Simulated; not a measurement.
# Se2Pt, PBE: a self-consistent calculation at fixed positions

Program: an electronic-structure code (development build), plane waves with its own PAW datasets. The cell is strained, with displaced atoms. It was generated, and needn't be a real material.

## Input

Lengths are in Å, energies in eV and positions fractional. Keys for the starting density, mixing and convergence are left out.

```yaml
crystal:
  lattice:
    - [3.729378, -0.065132, 0.01471]
    - [-1.921095, 3.344405, 0.082271]
    - [0.019854, 0.139679, 5.030477]
  atoms:
    - { symbol: Se, position: [0.330557, 0.668867, 0.288638] }
    - { symbol: Se, position: [0.664803, 0.314367, 0.736309] }
    - { symbol: Pt, position: [0.979319, 0.007293, 0.000595] }
kpoints:
  mp_grid: { grid: [6, 5, 4], shift: [0.0, 0.0, 0.5] }
magnetization:
  spin_polarized: false
scf:
  occupations: { method: fermi_dirac }
  lower_state_search: "off"
hamiltonian:
  pseudopotentials: { kind: paw }
  xc: pbe
basis:
  ecutwfc: 420
```

## Result

- Free energy: -23462.0114 eV per cell, -7820.6705 eV per atom (its zero depends on the PAW datasets)
- Energy extrapolated to zero smearing: -23461.9920 eV per cell
- Valence electrons: 50
- k-points at the start of the run: 60
- Spin: not polarised

Electrons near each atom are the smooth valence density's integral over a sphere (radii in Å: Se 1.40, Pt 1.40). The spheres may overlap, only waves up to 11 Å⁻¹ are summed, and the values aren't ionic charges.

| Atom | Electrons |
|---|---|
| Se 1 | 14.96 |
| Se 2 | 15.04 |
| Pt 3 | 17.03 |

Long-wave Fourier components of the smooth valence density, as its integral over the cell times exp(-iG·r), in electrons:

| h k l | d, Å | Re | Im |
|---|---|---|---|
| 0 0 1 | 5.025 | 10.3 | 0.28 |
| 0 1 0 | 3.307 | 1.61 | -1.07 |
| 1 -1 0 | 3.297 | -1.24 | 2.53 |
| 1 0 0 | 3.200 | 0.15 | 1.32 |
| 0 1 1 | 2.835 | 30.1 | -1.02 |
| 1 -1 -1 | 2.781 | -5.08 | 1.21 |
| 1 0 1 | 2.742 | -5.94 | 2.26 |
| 1 -1 1 | 2.732 | 28.0 | -0.42 |
| 0 1 -1 | 2.695 | -6.53 | -2.56 |
| 1 0 -1 | 2.658 | 28.0 | 3.00 |
| 0 0 2 | 2.512 | -8.89 | 2.76 |
| 0 1 2 | 2.056 | 8.66 | -0.57 |
| 1 -1 -2 | 2.017 | 18.8 | 2.66 |
| 1 0 2 | 2.010 | 18.0 | -0.86 |

This state isn't known to be the ground state.
